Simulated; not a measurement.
# Ca3Li3Pb3, r2SCAN: a self-consistent calculation at fixed positions

Program: an electronic-structure code (development build), plane waves with its own PAW datasets. The cell is disordered. It was generated, and needn't be a real material.

## Input

Lengths are in Å, energies in eV and positions fractional. Keys for the starting density, mixing and convergence are left out.

```yaml
crystal:
  lattice:
    - [6.09889, -0.158832, -0.840484]
    - [-0.306163, 7.257384, 0.976757]
    - [0.148475, 0.870129, 5.971137]
  atoms:
    - { symbol: Ca, position: [0.437122, 0.274692, 0.445585] }
    - { symbol: Ca, position: [0.599025, 0.505679, 0.863287] }
    - { symbol: Ca, position: [0.174963, 0.781954, 0.590916] }
    - { symbol: Li, position: [0.72751, 0.929965, 0.638098] }
    - { symbol: Li, position: [0.593909, 0.069446, 0.0959] }
    - { symbol: Li, position: [0.125987, 0.327457, 0.794112] }
    - { symbol: Pb, position: [0.710019, 0.68072, 0.330563] }
    - { symbol: Pb, position: [0.050029, 0.925813, 0.034263] }
    - { symbol: Pb, position: [0.925026, 0.302069, 0.299223] }
kpoints:
  mp_grid: { grid: [3, 3, 3], shift: [0.5, 0.5, 0.5] }
magnetization:
  spin_polarized: false
scf:
  occupations: { method: methfessel_paxton, width: 0.0153 }
  lower_state_search: "off"
hamiltonian:
  pseudopotentials: { kind: paw }
  xc: r2scan
basis:
  ecutwfc: 500
```

## Result

- Free energy: -41844.2050 eV per cell, -4649.3561 eV per atom (its zero depends on the PAW datasets)
- Energy extrapolated to zero smearing: -41844.2049 eV per cell
- Valence electrons: 81
- k-points at the start of the run: 14
- Spin: not polarised

Electrons near each atom are the smooth valence density's integral over a sphere (radii in Å: Ca 1.40, Li 1.40, Pb 1.40). The spheres may overlap, only waves up to 11 Å⁻¹ are summed, and the values aren't ionic charges.

| Atom | Electrons |
|---|---|
| Ca 1 | 8.41 |
| Ca 2 | 8.42 |
| Ca 3 | 8.37 |
| Li 4 | 2.61 |
| Li 5 | 2.55 |
| Li 6 | 2.53 |
| Pb 7 | 12.14 |
| Pb 8 | 12.05 |
| Pb 9 | 12.09 |

Long-wave Fourier components of the smooth valence density, as its integral over the cell times exp(-iG·r), in electrons:

| h k l | d, Å | Re | Im |
|---|---|---|---|
| 0 1 0 | 7.038 | -2.88 | 2.93 |
| 1 0 0 | 6.109 | 7.60 | 9.61 |
| 0 0 1 | 5.779 | -5.88 | -13.1 |
| 0 1 1 | 5.197 | 1.60 | 2.22 |
| 1 -1 0 | 4.748 | 13.9 | -12.3 |
| 1 1 0 | 4.490 | 10.1 | -7.51 |
| 1 0 -1 | 4.413 | -5.57 | 7.11 |
| 1 -1 -1 | 4.233 | 3.73 | -1.34 |
| 1 0 1 | 4.012 | 17.9 | -5.66 |
| 0 1 -1 | 3.977 | 12.3 | 1.69 |
| 1 1 1 | 3.731 | 1.66 | 5.64 |
| 0 2 0 | 3.519 | -11.5 | 11.2 |
| 0 2 1 | 3.441 | 20.8 | 15.4 |
| 1 1 -1 | 3.385 | 18.2 | -10.8 |

This state isn't known to be the ground state.
